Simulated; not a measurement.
# Pb2Au4, r2SCAN with spin-orbit coupling: a self-consistent calculation at fixed positions

Program: an electronic-structure code (development build), plane waves with its own PAW datasets. The cell matches entry 1510457 of the Crystallography Open Database, at 1.023 times its volume per atom.

## Input

Lengths are in Å, energies in eV and positions fractional. Keys for the starting density, mixing and convergence are left out.

```yaml
crystal:
  lattice:
    - [0.0, 3.993633, 3.993633]
    - [3.993633, 0.0, 3.993633]
    - [3.993633, 3.993633, 0.0]
  atoms:
    - { symbol: Pb, position: [0.0, 0.0, 0.0] }
    - { symbol: Pb, position: [0.25, 0.25, 0.25] }
    - { symbol: Au, position: [0.625, 0.625, 0.625] }
    - { symbol: Au, position: [0.125, 0.625, 0.625] }
    - { symbol: Au, position: [0.625, 0.625, 0.125] }
    - { symbol: Au, position: [0.625, 0.125, 0.625] }
kpoints:
  mp_grid: { grid: [4, 4, 4], shift: [0.0, 0.0, 0.0] }
magnetization:
  noncollinear: true
  spin_orbit: true
scf:
  occupations: { method: fermi_dirac, width: 0.0105 }
hamiltonian:
  pseudopotentials: { kind: paw_fr }
  xc: r2scan
basis:
  ecutwfc: 500
```

## Result

- Free energy: -76329.1039 eV per cell, -12721.5173 eV per atom (its zero depends on the PAW datasets)
- Energy extrapolated to zero smearing: -76329.1039 eV per cell
- Valence electrons: 104
- k-points at the start of the run: 8
- Spin: spinor wavefunctions, with every site's spin moment under 0.01 μB

Electrons near each atom are the smooth valence density's integral over a sphere (radii in Å: Pb 1.40, Au 1.40). The spheres may overlap, only waves up to 11 Å⁻¹ are summed, and the values aren't ionic charges.

| Atom | Electrons |
|---|---|
| Pb 1 | 11.96 |
| Pb 2 | 11.96 |
| Au 3 | 17.87 |
| Au 4 | 17.87 |
| Au 5 | 17.87 |
| Au 6 | 17.87 |

Long-wave Fourier components of the smooth valence density, as its integral over the cell times exp(-iG·r), in electrons:

| h k l | d, Å | Re | Im |
|---|---|---|---|
| 0 0 1 | 4.612 | -11.3 | 11.3 |
| 0 1 0 | 4.612 | -11.3 | 11.3 |
| 1 0 0 | 4.612 | -11.3 | 11.3 |
| 1 1 1 | 4.612 | -11.3 | -11.3 |
| 0 1 -1 | 2.824 | 13.9 | 0.00 |
| 1 0 -1 | 2.824 | 13.9 | 0.00 |
| 1 1 2 | 2.824 | 13.9 | 0.00 |
| 1 -1 0 | 2.824 | 13.9 | 0.00 |
| 1 2 1 | 2.824 | 13.9 | 0.00 |
| 2 1 1 | 2.824 | 13.9 | 0.00 |
| 0 1 2 | 2.408 | 18.9 | 18.9 |
| 0 2 1 | 2.408 | 18.9 | 18.9 |
| 1 0 2 | 2.408 | 18.9 | 18.9 |
| 1 1 -1 | 2.408 | 18.9 | -18.9 |

This state isn't known to be the ground state.
